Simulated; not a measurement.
# Lu2ClP, a composed functional: a self-consistent calculation at fixed positions

Program: an electronic-structure code (development build), plane waves with its own PAW datasets. The cell is a known structure type with other elements put in, at an estimated volume, with no exact symmetry. It was generated, and needn't be a real material.

## Input

Lengths are in Å, energies in eV and positions fractional. Keys for the starting density, mixing and convergence are left out.

```yaml
crystal:
  lattice:
    - [4.02127933, 0.04915154, -0.02216292]
    - [-1.96807333, 3.58058384, 0.09156625]
    - [-2.03448654, 1.33663708, 7.14347483]
  atoms:
    - { symbol: Lu, position: [0.228676, 0.772634, 0.685712] }
    - { symbol: Lu, position: [0.771183, 0.236058, 0.307464] }
    - { symbol: Cl, position: [0.998015, 0.998608, 0.001198] }
    - { symbol: P, position: [0.504937, 0.495, 0.494989] }
kpoints:
  mp_grid: { grid: [5, 5, 3], shift: [0.0, 0.5, 0.0] }
magnetization:
  spin_polarized: false
scf:
  occupations: { method: fermi_dirac, width: 0.0603 }
  lower_state_search: "off"
hamiltonian:
  pseudopotentials: { kind: paw }
  xc: { exchange: r2scan, correlation: pbe }
basis:
  ecutwfc: 500
```

## Result

- Free energy: -31331.7622 eV per cell, -7832.9405 eV per atom (its zero depends on the PAW datasets)
- Energy extrapolated to zero smearing: -31331.7543 eV per cell
- Valence electrons: 62
- k-points at the start of the run: 38
- Spin: not polarised

Electrons near each atom are the smooth valence density's integral over a sphere (radii in Å: Lu 1.40, Cl 1.28, P 1.39). The spheres may overlap, only waves up to 11 Å⁻¹ are summed, and the values aren't ionic charges.

| Atom | Electrons |
|---|---|
| Lu 1 | 22.81 |
| Lu 2 | 22.82 |
| Cl 3 | 6.21 |
| P 4 | 4.81 |

Long-wave Fourier components of the smooth valence density, as its integral over the cell times exp(-iG·r), in electrons:

| h k l | d, Å | Re | Im |
|---|---|---|---|
| 0 0 1 | 7.100 | -15.4 | -0.56 |
| 0 0 2 | 3.550 | -20.0 | -1.07 |
| 0 1 0 | 3.525 | 6.14 | -0.17 |
| 1 0 0 | 3.506 | 6.80 | 0.14 |
| 0 1 1 | 3.459 | -29.0 | 0.38 |
| 1 -1 -1 | 3.447 | 6.77 | 0.30 |
| 1 0 -1 | 3.354 | -28.9 | 0.68 |
| 1 -1 0 | 3.273 | -28.7 | -1.09 |
| 1 0 1 | 2.969 | 34.8 | 0.67 |
| 1 -1 -2 | 2.953 | 34.6 | -0.60 |
| 0 1 -1 | 2.923 | 34.7 | -1.39 |
| 0 1 2 | 2.813 | 21.7 | 0.13 |
| 1 0 -2 | 2.710 | 20.7 | -0.59 |
| 1 -1 1 | 2.652 | 20.3 | 0.97 |

This state isn't known to be the ground state.
